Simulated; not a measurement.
# La2Hg2O6, PBE: a self-consistent calculation at fixed positions

Program: an electronic-structure code (development build), plane waves with its own PAW datasets. The cell is a known structure type with other elements put in, then strained and with its atoms displaced. It was generated, and needn't be a real material.

## Input

Lengths are in Å, energies in eV and positions fractional. Keys for the starting density, mixing and convergence are left out.

```yaml
crystal:
  lattice:
    - [2.851243, 1.624549, 4.525208]
    - [-2.930852, 1.64979, 4.565165]
    - [-0.017945, -3.338699, 4.568015]
  atoms:
    - { symbol: La, position: [0.250988, 0.280016, 0.2241] }
    - { symbol: La, position: [0.689117, 0.761552, 0.762493] }
    - { symbol: Hg, position: [0.981689, 0.052634, 0.994506] }
    - { symbol: Hg, position: [0.516414, 0.498998, 0.484711] }
    - { symbol: O, position: [0.783645, 0.67208, 0.313838] }
    - { symbol: O, position: [0.217193, 0.840611, 0.713822] }
    - { symbol: O, position: [0.770624, 0.239322, 0.742412] }
    - { symbol: O, position: [0.232062, 0.241565, 0.780218] }
    - { symbol: O, position: [0.726053, 0.226152, 0.267209] }
    - { symbol: O, position: [0.246194, 0.767614, 0.168471] }
kpoints:
  mp_grid: { grid: [4, 4, 4], shift: [0.0, 0.0, 0.5] }
magnetization:
  spin_polarized: false
scf:
  occupations: { method: fermi_dirac }
  lower_state_search: "off"
hamiltonian:
  pseudopotentials: { kind: paw }
  xc: pbe
basis:
  ecutwfc: 420
```

## Result

- Free energy: -43523.9078 eV per cell, -4352.3908 eV per atom (its zero depends on the PAW datasets)
- Energy extrapolated to zero smearing: -43523.8840 eV per cell
- Valence electrons: 98
- k-points at the start of the run: 32
- Spin: not polarised

Electrons near each atom are the smooth valence density's integral over a sphere (radii in Å: La 1.40, Hg 1.40, O 0.95). The spheres may overlap, only waves up to 11 Å⁻¹ are summed, and the values aren't ionic charges.

| Atom | Electrons |
|---|---|
| La 1 | 8.10 |
| La 2 | 8.12 |
| Hg 3 | 20.50 |
| Hg 4 | 19.51 |
| O 5 | 5.82 |
| O 6 | 5.65 |
| O 7 | 5.78 |
| O 8 | 5.87 |
| O 9 | 5.85 |
| O 10 | 5.79 |

Long-wave Fourier components of the smooth valence density, as its integral over the cell times exp(-iG·r), in electrons:

| h k l | d, Å | Re | Im |
|---|---|---|---|
| 0 1 0 | 4.722 | 0.67 | -6.57 |
| 0 0 1 | 4.689 | 1.07 | 0.01 |
| 1 0 0 | 4.653 | 0.12 | 2.85 |
| 1 1 1 | 4.552 | 6.01 | -2.11 |
| 0 1 1 | 4.056 | 27.8 | 2.11 |
| 1 0 1 | 4.029 | 28.1 | -3.79 |
| 1 1 0 | 4.003 | 28.2 | -8.58 |
| 1 -1 0 | 2.891 | 21.4 | 0.90 |
| 0 1 -1 | 2.888 | 22.8 | -10.7 |
| 1 0 -1 | 2.866 | 21.6 | -6.25 |
| 1 2 1 | 2.833 | 21.9 | -4.63 |
| 1 1 2 | 2.828 | 23.0 | -7.13 |
| 2 1 1 | 2.794 | 21.5 | 1.66 |
| 1 -1 1 | 2.465 | -3.41 | 8.00 |

This state isn't known to be the ground state.
